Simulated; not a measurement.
# Ca3, BLYP: a self-consistent calculation at fixed positions

Program: an electronic-structure code (development build), plane waves with its own PAW datasets. The system is an isolated atom, molecule or cluster in a periodic box.

## Input

Lengths are in Å, energies in eV and positions fractional. Keys for the starting density, mixing and convergence are left out.

```yaml
crystal:
  lattice:
    - [11.572781, 0.0, 0.0]
    - [0.0, 11.572781, 0.0]
    - [0.0, 0.0, 11.572781]
  atoms:
    - { symbol: Ca, position: [0.5, 0.5, 0.5] }
    - { symbol: Ca, position: [0.5, 0.30619256, 0.30619256] }
    - { symbol: Ca, position: [0.30619256, 0.30619256, 0.5] }
kpoints:
  mp_grid: { grid: [1, 1, 1], shift: [0.0, 0.0, 0.0] }
magnetization:
  spin_polarized: false
scf:
  occupations: { method: fermi_dirac }
  lower_state_search: "off"
hamiltonian:
  pseudopotentials: { kind: paw }
  xc: blyp
basis:
  ecutwfc: 420
```

## Result

- Free energy: -5463.9790 eV per cell, -1821.3263 eV per atom (its zero depends on the PAW datasets)
- Energy extrapolated to zero smearing: -5463.8493 eV per cell
- Valence electrons: 30
- k-points at the start of the run: 1
- Spin: not polarised

Electrons near each atom are the smooth valence density's integral over a sphere (radii in Å: Ca 1.40). The spheres may overlap, only waves up to 11 Å⁻¹ are summed, and the values aren't ionic charges.

| Atom | Electrons |
|---|---|
| Ca 1 | 8.39 |
| Ca 2 | 8.39 |
| Ca 3 | 8.39 |

Long-wave Fourier components of the smooth valence density, as its integral over the cell times exp(-iG·r), in electrons:

| h k l | d, Å | Re | Im |
|---|---|---|---|
| 0 0 1 | 11.573 | -22.1 | -8.87 |
| 0 1 0 | 11.573 | -16.0 | -17.7 |
| 1 0 0 | 11.573 | -22.1 | -8.87 |
| 0 1 1 | 8.183 | 5.24 | 14.2 |
| 0 1 -1 | 8.183 | 21.0 | 8.41 |
| 1 0 1 | 8.183 | 15.1 | 16.8 |
| 1 0 -1 | 8.183 | 15.2 | 0.00 |
| 1 1 0 | 8.183 | 5.24 | 14.2 |
| 1 -1 0 | 8.183 | 21.0 | -8.41 |
| 1 1 1 | 6.681 | 4.26 | -11.1 |
| 1 1 -1 | 6.681 | -10.5 | -5.71 |
| 1 -1 1 | 6.681 | -25.5 | 0.01 |
| 1 -1 -1 | 6.681 | -10.5 | 5.71 |
| 0 0 2 | 5.786 | 10.0 | 5.43 |

This state isn't known to be the ground state.
